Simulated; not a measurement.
# In2Tb2, PBE: a self-consistent calculation at fixed positions

Program: an electronic-structure code (development build), plane waves with its own PAW datasets. The cell is a known structure type with other elements put in, at an estimated volume. It was generated, and needn't be a real material.

## Input

Lengths are in Å, energies in eV and positions fractional. Keys for the starting density, mixing and convergence are left out.

```yaml
crystal:
  lattice:
    - [0.0, 3.838257, 3.838257]
    - [3.838257, 0.0, 3.838257]
    - [3.838257, 3.838257, 0.0]
  atoms:
    - { symbol: In, position: [0.0, 0.0, 0.0] }
    - { symbol: In, position: [0.25, 0.25, 0.25] }
    - { symbol: Tb, position: [0.5, 0.5, 0.5], spin: 5.52, spin_axis: [0.0, 0.0, 1.0] }
    - { symbol: Tb, position: [0.75, 0.75, 0.75], spin: 5.52, spin_axis: [1.0, 0.0, 0.0] }
kpoints:
  mp_grid: { grid: [4, 4, 4], shift: [0.0, 0.0, 0.0] }
magnetization:
  noncollinear: true
  spin_orbit: false
scf:
  occupations: { method: fermi_dirac, width: 0.0267 }
hamiltonian:
  pseudopotentials: { kind: paw }
  xc: pbe
basis:
  ecutwfc: 420
```

## Result

The moments were held by a constraint that the input above leaves out: spin_locking {"lock_directions": true}.

- Free energy: -31083.3668 eV per cell, -7770.8417 eV per atom (its zero depends on the PAW datasets)
- Energy extrapolated to zero smearing: -31083.3380 eV per cell
- Valence electrons: 64
- k-points at the start of the run: 8
- Spin: spinor wavefunctions
- Total spin moment of the cell: about (6.0, 0.0, 6.0) μB

Electrons near each atom are the smooth valence density's integral over a sphere (radii in Å: In 1.40, Tb 1.40). The spheres may overlap, only waves up to 11 Å⁻¹ are summed, and the values aren't ionic charges. The spin moments are the program's own, under a smooth weight round each atom that overlaps its neighbours', so an atom can show some of a neighbour's spin and they needn't add up to the total.

| Atom | Electrons | Spin moment (x, y, z), μB |
|---|---|---|
| In 1 | 11.41 | 0.01, 0.00, -0.01 |
| In 2 | 11.41 | -0.01, 0.00, 0.01 |
| Tb 3 | 16.81 | -0.01, 0.00, 5.55 |
| Tb 4 | 16.81 | 5.55, 0.00, -0.01 |

Long-wave Fourier components of the smooth valence density, as its integral over the cell times exp(-iG·r), in electrons:

| h k l | d, Å | Re | Im |
|---|---|---|---|
| 0 0 1 | 4.432 | -4.70 | 4.70 |
| 0 1 0 | 4.432 | -4.70 | 4.70 |
| 1 0 0 | 4.432 | -4.70 | 4.70 |
| 1 1 1 | 4.432 | -4.70 | -4.70 |
| 0 1 -1 | 2.714 | 35.0 | 0.00 |
| 1 0 -1 | 2.714 | 35.0 | 0.00 |
| 1 1 2 | 2.714 | 35.0 | 0.00 |
| 1 2 1 | 2.714 | 35.0 | 0.00 |
| 1 -1 0 | 2.714 | 35.0 | 0.00 |
| 2 1 1 | 2.714 | 35.0 | 0.00 |
| 1 1 -1 | 2.315 | -3.46 | 3.46 |
| 1 2 0 | 2.315 | -3.46 | -3.46 |
| 2 1 0 | 2.315 | -3.46 | -3.46 |
| 2 2 1 | 2.315 | -3.46 | 3.46 |

An open f shell has many self-consistent states, and a run often ends in a higher one.
